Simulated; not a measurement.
# KTiS3, a composed functional: a self-consistent calculation at fixed positions

Program: an electronic-structure code (development build), plane waves with its own PAW datasets. The cell is a known structure type with other elements put in, at an estimated volume. It was generated, and needn't be a real material.

## Input

Lengths are in Å, energies in eV and positions fractional. Keys for the starting density, mixing and convergence are left out.

```yaml
crystal:
  lattice:
    - [4.63676347, 0.0, 0.0]
    - [0.0, 4.63676347, 0.0]
    - [0.0, 0.0, 4.67458523]
  atoms:
    - { symbol: K, position: [0.0, 0.0, 0.0], spin: 0.0 }
    - { symbol: Ti, position: [0.5, 0.5, 0.522], spin: 1.0 }
    - { symbol: S, position: [0.5, 0.5, 0.979], spin: 0.0 }
    - { symbol: S, position: [0.5, 0.0, 0.488], spin: 0.0 }
    - { symbol: S, position: [0.0, 0.5, 0.488], spin: 0.0 }
kpoints:
  mp_grid: { grid: [4, 4, 4], shift: [0, 0, 0] }
magnetization:
  spin_polarized: true
scf:
  occupations: { method: gaussian, width: 0.0127 }
hamiltonian:
  pseudopotentials: { kind: paw }
  xc: { exchange: pbe, correlation: pbe, exx: { coeff: 0.403 } }
basis:
  ecutwfc: 420
```

## Result

- Free energy: -6753.1275 eV per cell, -1350.6255 eV per atom (its zero depends on the PAW datasets)
- Energy extrapolated to zero smearing: -6753.1275 eV per cell
- Valence electrons: 39
- k-points at the start of the run: 18
- Spin: collinear
- Total spin moment of the cell: about 0.8 μB

Electrons near each atom are the smooth valence density's integral over a sphere (radii in Å: K 1.40, Ti 1.40, S 1.32). The spheres may overlap, only waves up to 11 Å⁻¹ are summed, and the values aren't ionic charges. The spin moments are the program's own, from other spheres that don't overlap.

| Atom | Electrons | Spin moment, μB |
|---|---|---|
| K 1 | 7.86 | 0.00 |
| Ti 2 | 11.37 | -0.09 |
| S 3 | 5.49 | 0.03 |
| S 4 | 5.39 | 0.29 |
| S 5 | 5.39 | 0.29 |

Long-wave Fourier components of the smooth valence density, as its integral over the cell times exp(-iG·r), in electrons:

| h k l | d, Å | Re | Im |
|---|---|---|---|
| 0 0 1 | 4.675 | -6.65 | 1.28 |
| 0 1 0 | 4.637 | -6.87 | 0.00 |
| 1 0 0 | 4.637 | -6.87 | 0.00 |
| 0 1 1 | 3.292 | 9.98 | -1.54 |
| 0 1 -1 | 3.292 | 9.98 | 1.54 |
| 1 0 1 | 3.292 | 9.98 | -1.54 |
| 1 0 -1 | 3.292 | 9.98 | 1.54 |
| 1 1 0 | 3.279 | 10.0 | 0.00 |
| 1 -1 0 | 3.279 | 10.0 | 0.00 |
| 1 1 1 | 2.684 | 4.40 | 1.57 |
| 1 1 -1 | 2.684 | 4.40 | -1.57 |
| 1 -1 1 | 2.684 | 4.40 | 1.57 |
| 1 -1 -1 | 2.684 | 4.40 | -1.57 |
| 0 0 2 | 2.337 | 13.4 | -0.68 |

This state isn't known to be the ground state.
